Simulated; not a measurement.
# Ba2O6NaOs, a composed functional: a self-consistent calculation at fixed positions

Program: an electronic-structure code (development build), plane waves with its own PAW datasets. The cell is strained, with displaced atoms. It was generated, and needn't be a real material.

## Input

Lengths are in Å, energies in eV and positions fractional. Keys for the starting density, mixing and convergence are left out.

```yaml
crystal:
  lattice:
    - [0.035508, 4.312445, 4.198965]
    - [4.235673, 0.007081, 4.227393]
    - [4.206169, 4.311368, 0.036586]
  atoms:
    - { symbol: Ba, position: [0.252745, 0.274306, 0.198119] }
    - { symbol: Ba, position: [0.772718, 0.729234, 0.76568] }
    - { symbol: O, position: [0.757146, 0.1845, 0.26424] }
    - { symbol: O, position: [0.214307, 0.799254, 0.197447] }
    - { symbol: O, position: [0.21737, 0.791767, 0.747417] }
    - { symbol: O, position: [0.819304, 0.303633, 0.745545] }
    - { symbol: O, position: [0.205971, 0.254724, 0.763753] }
    - { symbol: O, position: [0.810366, 0.760709, 0.212239] }
    - { symbol: Na, position: [0.530047, 0.478829, 0.47271] }
    - { symbol: Os, position: [0.965858, 0.024918, 0.978919] }
kpoints:
  mp_grid: { grid: [4, 4, 4], shift: [0.0, 0.5, 0.5] }
magnetization:
  spin_polarized: false
scf:
  occupations: { method: fermi_dirac }
  lower_state_search: "off"
hamiltonian:
  pseudopotentials: { kind: paw }
  xc:
    exchange: { pbe: { weight: 1.0, kappa: 0.759, mu: 0.2288 } }
    correlation: pbe
basis:
  ecutwfc: 420
```

## Result

- Free energy: -28209.7926 eV per cell, -2820.9793 eV per atom (its zero depends on the PAW datasets)
- Energy extrapolated to zero smearing: -28209.7201 eV per cell
- Valence electrons: 81
- k-points at the start of the run: 32
- Spin: not polarised

Electrons near each atom are the smooth valence density's integral over a sphere (radii in Å: Ba 1.40, O 0.95, Na 1.40, Os 1.40). The spheres may overlap, only waves up to 11 Å⁻¹ are summed, and the values aren't ionic charges.

| Atom | Electrons |
|---|---|
| Ba 1 | 7.33 |
| Ba 2 | 7.38 |
| O 3 | 5.68 |
| O 4 | 5.60 |
| O 5 | 5.63 |
| O 6 | 5.82 |
| O 7 | 5.65 |
| O 8 | 5.74 |
| Na 9 | 8.48 |
| Os 10 | 16.22 |

Long-wave Fourier components of the smooth valence density, as the integral over the cell of the density times exp(-iG·r), in electrons:

| h k l | d, Å | Re | Im |
|---|---|---|---|
| 1 1 1 | 4.921 | 11.5 | 0.01 |
| 0 1 0 | 4.910 | 6.39 | -2.52 |
| 1 0 0 | 4.865 | 13.5 | 3.33 |
| 0 0 1 | 4.863 | 9.93 | 1.03 |
| 1 0 1 | 4.308 | 19.1 | 3.44 |
| 0 1 1 | 4.203 | 18.1 | -0.76 |
| 1 1 0 | 4.194 | 17.2 | -0.28 |
| 1 1 2 | 3.010 | 14.0 | 5.77 |
| 2 1 1 | 3.008 | 16.6 | 7.13 |
| 1 -1 0 | 3.006 | 13.3 | -1.33 |
| 0 1 -1 | 3.003 | 13.2 | 2.76 |
| 1 2 1 | 2.992 | 12.0 | -3.14 |
| 1 0 -1 | 2.946 | 12.9 | -5.42 |
| 2 1 2 | 2.592 | -1.86 | 4.55 |

This state isn't known to be the ground state.
